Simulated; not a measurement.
# Sc4Te4, PBE: a self-consistent calculation at fixed positions

Program: an electronic-structure code (development build), plane waves with its own PAW datasets. The cell is a crystal's, with a point defect. It was generated, and needn't be a real material.

## Input

Lengths are in Å, energies in eV and positions fractional. Keys for the starting density, mixing and convergence are left out.

```yaml
crystal:
  lattice:
    - [4.157602, 0.041746, 0.022972]
    - [-2.042648, 3.536276, -0.034175]
    - [0.07627, -0.086984, 13.711366]
  atoms:
    - { symbol: Sc, position: [0.321332, 0.649644, 0.251026] }
    - { symbol: Te, position: [0.66844, 0.321569, 0.763687] }
    - { symbol: Te, position: [0.985181, 0.009007, 0.005353] }
    - { symbol: Te, position: [0.97534, 0.98524, 0.493294] }
    - { symbol: Sc, position: [0.338022, 0.675202, 0.613817] }
    - { symbol: Te, position: [0.694639, 0.338451, 0.122141] }
    - { symbol: Sc, position: [0.342202, 0.685625, 0.887373] }
    - { symbol: Sc, position: [0.683258, 0.327236, 0.378955] }
kpoints:
  mp_grid: { grid: [5, 5, 2], shift: [0.0, 0.5, 0.0] }
magnetization:
  spin_polarized: false
scf:
  occupations: { method: fermi_dirac, width: 0.0867 }
  lower_state_search: "off"
hamiltonian:
  pseudopotentials: { kind: paw }
  xc: pbe
basis:
  ecutwfc: 420
```

## Result

- Free energy: -36466.6467 eV per cell, -4558.3308 eV per atom (its zero depends on the PAW datasets)
- Energy extrapolated to zero smearing: -36466.5627 eV per cell
- Valence electrons: 108
- k-points at the start of the run: 26
- Spin: not polarised

Electrons near each atom are the smooth valence density's integral over a sphere (radii in Å: Sc 1.40, Te 1.40). The spheres may overlap, only waves up to 11 Å⁻¹ are summed, and the values aren't ionic charges.

| Atom | Electrons |
|---|---|
| Sc 1 | 9.52 |
| Te 2 | 14.23 |
| Te 3 | 14.36 |
| Te 4 | 14.32 |
| Sc 5 | 9.44 |
| Te 6 | 14.28 |
| Sc 7 | 9.57 |
| Sc 8 | 9.65 |

Long-wave Fourier components of the smooth valence density, as its integral over the cell times exp(-iG·r), in electrons:

| h k l | d, Å | Re | Im |
|---|---|---|---|
| 0 0 1 | 13.710 | 4.81 | -0.59 |
| 0 0 2 | 6.855 | 8.48 | -1.73 |
| 0 0 3 | 4.570 | -5.67 | -7.94 |
| 1 0 0 | 3.621 | -1.30 | 10.3 |
| 1 -1 0 | 3.558 | -6.94 | -2.21 |
| 0 1 0 | 3.556 | -2.48 | -5.98 |
| 1 0 1 | 3.504 | 2.71 | -0.72 |
| 1 0 -1 | 3.498 | -4.66 | 6.04 |
| 1 -1 1 | 3.457 | -4.71 | -2.70 |
| 0 1 -1 | 3.453 | 2.00 | -5.18 |
| 0 1 1 | 3.432 | -5.23 | -3.05 |
| 1 -1 -1 | 3.430 | 0.12 | -0.99 |
| 0 0 4 | 3.428 | 6.78 | -3.03 |
| 1 0 2 | 3.206 | 27.7 | -1.31 |

This state isn't known to be the ground state.
